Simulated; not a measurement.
# Zn6P4CdN2Br2, PBE: a self-consistent calculation at fixed positions

Program: an electronic-structure code (development build), plane waves with its own PAW datasets. The cell is a stack of two films. It was generated, and needn't be a real material.

## Input

Lengths are in Å, energies in eV and positions fractional. Keys for the starting density, mixing and convergence are left out.

```yaml
crystal:
  lattice:
    - [5.184064, 0.005564, -0.069731]
    - [-0.006651, -6.001624, 0.190946]
    - [-0.174049, -0.398732, 12.425854]
  atoms:
    - { symbol: Zn, position: [0.413021, 0.888248, 0.184616] }
    - { symbol: Zn, position: [0.86264, 0.880017, 0.191593] }
    - { symbol: Zn, position: [0.389387, 0.398917, 0.459025] }
    - { symbol: Zn, position: [0.429596, 0.408007, 0.196057] }
    - { symbol: Zn, position: [0.883919, 0.348677, 0.467177] }
    - { symbol: Zn, position: [0.894777, 0.878327, 0.455303] }
    - { symbol: P, position: [0.185067, 0.633883, 0.307339] }
    - { symbol: P, position: [0.657332, 0.132128, 0.346149] }
    - { symbol: P, position: [0.150031, 0.101912, 0.066305] }
    - { symbol: P, position: [0.650807, 0.613721, 0.070251] }
    - { symbol: Cd, position: [0.906834, 0.58772, 0.762207] }
    - { symbol: "N", position: [0.908299, 0.29257, 0.871285] }
    - { symbol: "N", position: [0.890361, 0.804487, 0.664824] }
    - { symbol: Br, position: [0.377816, 0.752643, 0.869103] }
    - { symbol: Br, position: [0.373637, 0.310338, 0.662246] }
kpoints:
  mp_grid: { grid: [4, 3, 2], shift: [0.5, 0.5, 0.5] }
magnetization:
  spin_polarized: false
scf:
  occupations: { method: fermi_dirac }
  lower_state_search: "off"
hamiltonian:
  pseudopotentials: { kind: paw }
  xc: pbe
basis:
  ecutwfc: 420
```

## Result

- Free energy: -37511.6213 eV per cell, -2500.7748 eV per atom (its zero depends on the PAW datasets)
- Energy extrapolated to zero smearing: -37511.4123 eV per cell
- Valence electrons: 136
- k-points at the start of the run: 12
- Spin: not polarised

Electrons near each atom are the smooth valence density's integral over a sphere (radii in Å: Zn 1.40, P 1.39, Cd 1.40, N 1.02, Br 1.40). The spheres may overlap, only waves up to 11 Å⁻¹ are summed, and the values aren't ionic charges.

| Atom | Electrons |
|---|---|
| Zn 1 | 11.47 |
| Zn 2 | 11.27 |
| Zn 3 | 11.14 |
| Zn 4 | 11.28 |
| Zn 5 | 11.08 |
| Zn 6 | 10.96 |
| P 7 | 4.40 |
| P 8 | 4.43 |
| P 9 | 4.07 |
| P 10 | 4.16 |
| Cd 11 | 19.35 |
| N 12 | 4.22 |
| N 13 | 4.67 |
| Br 14 | 5.87 |
| Br 15 | 5.95 |

Long-wave Fourier components of the smooth valence density, as its integral over the cell times exp(-iG·r), in electrons:

| h k l | d, Å | Re | Im |
|---|---|---|---|
| 0 0 1 | 12.403 | -13.5 | -15.6 |
| 0 0 2 | 6.202 | -17.9 | -2.33 |
| 0 1 0 | 5.992 | -16.5 | 10.6 |
| 0 1 1 | 5.536 | 5.35 | -7.17 |
| 0 1 -1 | 5.266 | 10.4 | 33.4 |
| 1 0 0 | 5.183 | 9.82 | 11.7 |
| 1 0 -1 | 4.829 | -1.26 | -30.0 |
| 1 0 1 | 4.736 | -18.3 | 15.5 |
| 0 1 2 | 4.454 | 11.5 | -31.3 |
| 0 1 -2 | 4.178 | -2.52 | -11.1 |
| 0 0 3 | 4.135 | -41.6 | -21.1 |
| 1 0 -2 | 4.031 | 6.43 | -12.7 |
| 1 0 2 | 3.924 | -4.44 | 11.3 |
| 1 -1 0 | 3.922 | 13.7 | -9.23 |

This state isn't known to be the ground state.
